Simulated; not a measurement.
# Sb4Pr2K2, r2SCAN: a self-consistent calculation at fixed positions

Program: an electronic-structure code (development build), plane waves with its own PAW datasets. The cell is a known structure type with other elements put in, then strained and with its atoms displaced. It was generated, and needn't be a real material.

## Input

Lengths are in Å, energies in eV and positions fractional. Keys for the starting density, mixing and convergence are left out.

```yaml
crystal:
  lattice:
    - [4.665012, -0.026676, -0.015405]
    - [-0.026676, 4.705848, 0.020523]
    - [-0.033791, 0.045019, 10.244079]
  atoms:
    - { symbol: Sb, position: [0.786546, 0.214226, 0.517154], spin: 0.0 }
    - { symbol: Sb, position: [0.326451, 0.75986, 0.511033], spin: 0.0 }
    - { symbol: Sb, position: [0.303943, 0.272122, 0.640301], spin: 0.0 }
    - { symbol: Sb, position: [0.779165, 0.779036, 0.360401], spin: 0.0 }
    - { symbol: Pr, position: [0.279041, 0.2211, 0.239851], spin: 2.0 }
    - { symbol: Pr, position: [0.687231, 0.759742, 0.7197], spin: -2.0 }
    - { symbol: K, position: [0.779353, 0.209522, 0.975827], spin: 0.0 }
    - { symbol: K, position: [0.230938, 0.732758, 0.987333], spin: 0.0 }
kpoints:
  mp_grid: { grid: [4, 4, 2], shift: [0.0, 0.0, 0.0] }
magnetization:
  spin_polarized: true
scf:
  occupations: { method: methfessel_paxton, width: 0.084 }
hamiltonian:
  pseudopotentials: { kind: paw }
  xc: r2scan
basis:
  ecutwfc: 500
```

## Result

- Free energy: -42972.7818 eV per cell, -5371.5977 eV per atom (its zero depends on the PAW datasets)
- Energy extrapolated to zero smearing: -42972.7834 eV per cell
- Valence electrons: 104
- k-points at the start of the run: 20
- Spin: collinear
- Total spin moment of the cell: about 0.7 μB

Electrons near each atom are the smooth valence density's integral over a sphere (radii in Å: Sb 1.40, Pr 1.40, K 1.40). The spheres may overlap, only waves up to 11 Å⁻¹ are summed, and the values aren't ionic charges. The spin moments are the program's own, from other spheres that don't overlap.

| Atom | Electrons | Spin moment, μB |
|---|---|---|
| Sb 1 | 13.52 | 0.00 |
| Sb 2 | 13.55 | 0.01 |
| Sb 3 | 13.48 | 0.02 |
| Sb 4 | 13.33 | -0.02 |
| Pr 5 | 10.52 | 2.82 |
| Pr 6 | 10.77 | -2.37 |
| K 7 | 7.93 | 0.02 |
| K 8 | 7.92 | 0.02 |

Long-wave Fourier components of the smooth valence density, as its integral over the cell times exp(-iG·r), in electrons:

| h k l | d, Å | Re | Im |
|---|---|---|---|
| 0 0 1 | 10.244 | -31.3 | 4.31 |
| 0 0 2 | 5.122 | 14.9 | -5.85 |
| 0 1 0 | 4.705 | 7.00 | 0.61 |
| 1 0 0 | 4.665 | -7.60 | 1.02 |
| 0 1 1 | 4.290 | -0.94 | -5.48 |
| 0 1 -1 | 4.262 | -4.35 | 1.05 |
| 1 0 -1 | 4.256 | 5.93 | 2.62 |
| 1 0 1 | 4.235 | 6.34 | -9.36 |
| 0 1 2 | 3.480 | -15.6 | 3.64 |
| 1 0 -2 | 3.460 | 20.3 | -5.47 |
| 0 1 -2 | 3.450 | 19.2 | -1.45 |
| 1 0 2 | 3.438 | -13.7 | 8.07 |
| 0 0 3 | 3.414 | 11.1 | 9.77 |
| 1 -1 0 | 3.332 | 3.25 | 9.08 |

This state isn't known to be the ground state. An open f shell has many self-consistent states, and a run often ends in a higher one.
